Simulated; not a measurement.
# O8BeW2Li2, r2SCAN: a self-consistent calculation at fixed positions

Program: an electronic-structure code (development build), plane waves with its own PAW datasets. The cell is a known structure type with other elements put in, at an estimated volume. It was generated, and needn't be a real material.

## Input

Lengths are in Å, energies in eV and positions fractional. Keys for the starting density, mixing and convergence are left out.

```yaml
crystal:
  lattice:
    - [4.876378, 0.0, 0.0]
    - [2.402511, 5.040876, 0.0]
    - [-0.148497, 2.20185, 5.394353]
  atoms:
    - { symbol: O, position: [0.033, 0.2413, 0.9237] }
    - { symbol: O, position: [0.967, 0.7587, 0.0763] }
    - { symbol: Be, position: [0.5, 0.0, 0.0] }
    - { symbol: W, position: [0.7374, 0.5335, 0.6644] }
    - { symbol: W, position: [0.2626, 0.4665, 0.3356] }
    - { symbol: O, position: [0.5492, 0.2783, 0.6668] }
    - { symbol: O, position: [0.4508, 0.7217, 0.3332] }
    - { symbol: O, position: [0.9554, 0.726, 0.5409] }
    - { symbol: O, position: [0.0446, 0.274, 0.4591] }
    - { symbol: O, position: [0.4868, 0.7506, 0.8065] }
    - { symbol: O, position: [0.5132, 0.2494, 0.1935] }
    - { symbol: Li, position: [0.977, 0.074, 0.257] }
    - { symbol: Li, position: [0.023, 0.926, 0.743] }
kpoints:
  mp_grid: { grid: [4, 4, 4], shift: [0.5, 0.0, 0.0] }
magnetization:
  spin_polarized: false
scf:
  occupations: { method: fermi_dirac, width: 0.0258 }
  lower_state_search: "off"
hamiltonian:
  pseudopotentials: { kind: paw }
  xc: r2scan
basis:
  ecutwfc: 500
```

## Result

- Free energy: -25855.9620 eV per cell, -1988.9202 eV per atom (its zero depends on the PAW datasets)
- Energy extrapolated to zero smearing: -25855.9620 eV per cell
- Valence electrons: 84
- k-points at the start of the run: 32
- Spin: not polarised

Electrons near each atom are the smooth valence density's integral over a sphere (radii in Å: O 0.95, Be 1.31, W 1.40, Li 1.40). The spheres may overlap, only waves up to 11 Å⁻¹ are summed, and the values aren't ionic charges.

| Atom | Electrons |
|---|---|
| O 1 | 5.81 |
| O 2 | 5.81 |
| Be 3 | 1.45 |
| W 4 | 13.77 |
| W 5 | 13.77 |
| O 6 | 5.81 |
| O 7 | 5.81 |
| O 8 | 5.84 |
| O 9 | 5.84 |
| O 10 | 5.82 |
| O 11 | 5.82 |
| Li 12 | 3.52 |
| Li 13 | 3.52 |

Long-wave Fourier components of the smooth valence density, as its integral over the cell times exp(-iG·r), in electrons:

| h k l | d, Å | Re | Im |
|---|---|---|---|
| 0 0 1 | 5.394 | -12.8 | 0.00 |
| 0 1 0 | 4.667 | -17.6 | 0.00 |
| 0 1 1 | 4.461 | 9.30 | 0.00 |
| 1 1 0 | 4.326 | 0.61 | 0.00 |
| 1 0 0 | 4.316 | 2.03 | 0.00 |
| 1 0 -1 | 3.749 | 16.6 | 0.00 |
| 1 1 1 | 3.660 | 18.2 | 0.00 |
| 1 1 -1 | 3.147 | -14.0 | 0.00 |
| 1 0 1 | 3.087 | -12.7 | 0.00 |
| 0 1 -1 | 3.011 | 12.9 | 0.00 |
| 0 1 2 | 2.848 | 4.10 | 0.00 |
| 1 -1 -1 | 2.740 | -11.3 | 0.00 |
| 1 2 1 | 2.709 | -11.6 | 0.00 |
| 0 0 2 | 2.697 | -7.79 | 0.00 |

This state isn't known to be the ground state.
